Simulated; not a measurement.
# CePd3B, PBE: a self-consistent calculation at fixed positions

Program: an electronic-structure code (development build), plane waves with its own PAW datasets. The cell is strained, with displaced atoms. It was generated, and needn't be a real material.

## Input

Lengths are in Å, energies in eV and positions fractional. Keys for the starting density, mixing and convergence are left out.

```yaml
crystal:
  lattice:
    - [4.230416, 0.010575, 0.070341]
    - [0.010575, 4.385096, 0.032617]
    - [0.070341, 0.032617, 4.213441]
  atoms:
    - { symbol: Ce, position: [0.963549, 0.010047, 0.04387] }
    - { symbol: Pd, position: [0.021823, 0.481799, 0.534185] }
    - { symbol: Pd, position: [0.449857, 0.042805, 0.553972] }
    - { symbol: Pd, position: [0.518598, 0.559873, 0.987469] }
    - { symbol: B, position: [0.467196, 0.536553, 0.501192] }
kpoints:
  mp_grid: { grid: [4, 4, 4], shift: [0.0, 0.5, 0.0] }
magnetization:
  spin_polarized: false
scf:
  occupations: { method: fermi_dirac }
  lower_state_search: "off"
hamiltonian:
  pseudopotentials: { kind: paw }
  xc: pbe
basis:
  ecutwfc: 420
```

## Result

- Free energy: -27651.9575 eV per cell, -5530.3915 eV per atom (its zero depends on the PAW datasets)
- Energy extrapolated to zero smearing: -27651.8388 eV per cell
- Valence electrons: 69
- k-points at the start of the run: 32
- Spin: not polarised

Electrons near each atom are the smooth valence density's integral over a sphere (radii in Å: Ce 1.40, Pd 1.40, B 1.15). The spheres may overlap, only waves up to 11 Å⁻¹ are summed, and the values aren't ionic charges.

| Atom | Electrons |
|---|---|
| Ce 1 | 9.42 |
| Pd 2 | 17.66 |
| Pd 3 | 17.55 |
| Pd 4 | 17.60 |
| B 5 | 3.28 |

Long-wave Fourier components of the smooth valence density, as its integral over the cell times exp(-iG·r), in electrons:

| h k l | d, Å | Re | Im |
|---|---|---|---|
| 0 1 0 | 4.385 | -8.59 | -0.17 |
| 1 0 0 | 4.229 | -8.67 | -3.52 |
| 0 0 1 | 4.211 | -8.35 | 7.00 |
| 0 1 1 | 3.060 | -3.45 | 7.19 |
| 1 1 0 | 3.051 | -7.21 | -5.12 |
| 1 -1 0 | 3.037 | -4.12 | 1.43 |
| 1 0 1 | 3.035 | -5.03 | 4.34 |
| 0 1 -1 | 3.015 | -5.30 | 8.77 |
| 1 0 -1 | 2.936 | -8.46 | 10.8 |
| 1 1 1 | 2.512 | 30.3 | -9.50 |
| 1 -1 1 | 2.479 | 29.5 | 0.84 |
| 1 -1 -1 | 2.448 | 26.5 | 10.2 |
| 1 1 -1 | 2.431 | 27.9 | 1.47 |
| 0 2 0 | 2.192 | 24.2 | -8.69 |

This state isn't known to be the ground state.
